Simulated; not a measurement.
# O2SeNd2, LDA with spin-orbit coupling: a self-consistent calculation at fixed positions

Program: an electronic-structure code (development build), plane waves with its own PAW datasets. The cell is strained, with displaced atoms. It was generated, and needn't be a real material.

## Input

Lengths are in Å, energies in eV and positions fractional. Keys for the starting density, mixing and convergence are left out.

```yaml
crystal:
  lattice:
    - [2.074327, 3.501392, 0.000131]
    - [-2.041054, 3.482182, -0.025685]
    - [0.045365, -0.025926, 7.225786]
  atoms:
    - { symbol: O, position: [0.333899, 0.318727, 0.601247] }
    - { symbol: O, position: [0.668424, 0.687805, 0.400457] }
    - { symbol: Se, position: [0.98417, 0.027663, 0.005073] }
    - { symbol: Nd, position: [0.352582, 0.318423, 0.279304], spin: 3, spin_axis: [0.00628, -0.00359, 0.99997] }
    - { symbol: Nd, position: [0.654455, 0.668583, 0.706272], spin: 3, spin_axis: [0.00628, -0.00359, 0.99997] }
kpoints:
  mp_grid: { grid: [5, 5, 3], shift: [0.0, 0.0, 0.0] }
magnetization:
  noncollinear: true
  spin_orbit: true
scf:
  occupations: { method: fermi_dirac }
hamiltonian:
  pseudopotentials: { kind: paw_fr }
  xc: lda
basis:
  ecutwfc: 420
```

## Result

- Free energy: -20804.6508 eV per cell, -4160.9302 eV per atom (its zero depends on the PAW datasets)
- Energy extrapolated to zero smearing: -20804.3488 eV per cell
- Valence electrons: 56
- k-points at the start of the run: 75
- Spin: spinor wavefunctions
- Total spin moment of the cell: about (0.2, -0.4, 5.9) μB

Electrons near each atom are the smooth valence density's integral over a sphere (radii in Å: O 0.95, Se 1.40, Nd 1.40). The spheres may overlap, only waves up to 11 Å⁻¹ are summed, and the values aren't ionic charges. The spin moments are the program's own, under a smooth weight round each atom that overlaps its neighbours', so an atom can show some of a neighbour's spin and they needn't add up to the total.

| Atom | Electrons | Spin moment (x, y, z), μB |
|---|---|---|
| O 1 | 5.60 | 0.00, 0.00, -0.02 |
| O 2 | 5.61 | 0.00, 0.00, -0.01 |
| Se 3 | 15.06 | 0.00, 0.00, -0.06 |
| Nd 4 | 11.49 | 0.06, -0.18, 2.81 |
| Nd 5 | 11.53 | 0.12, -0.20, 2.78 |

Long-wave Fourier components of the smooth valence density, as its integral over the cell times exp(-iG·r), in electrons:

| h k l | d, Å | Re | Im |
|---|---|---|---|
| 0 0 1 | 7.225 | 0.15 | -0.67 |
| 0 0 2 | 3.613 | 0.94 | -2.13 |
| 1 0 0 | 3.560 | -2.20 | 1.44 |
| 0 1 0 | 3.531 | 0.72 | -2.31 |
| 1 1 0 | 3.492 | -1.16 | -0.85 |
| 1 0 1 | 3.203 | 10.7 | 0.44 |
| 0 1 -1 | 3.191 | 22.9 | -1.64 |
| 1 0 -1 | 3.184 | 23.2 | 0.63 |
| 0 1 1 | 3.154 | 8.54 | -3.45 |
| 1 1 -1 | 3.153 | 9.64 | -0.40 |
| 1 1 1 | 3.135 | 24.7 | -0.35 |
| 1 0 2 | 2.545 | 11.1 | 1.11 |
| 0 1 -2 | 2.543 | 15.7 | -1.11 |
| 1 0 -2 | 2.527 | 16.5 | 1.40 |

This state isn't known to be the ground state. An open f shell has many self-consistent states, and a run often ends in a higher one.
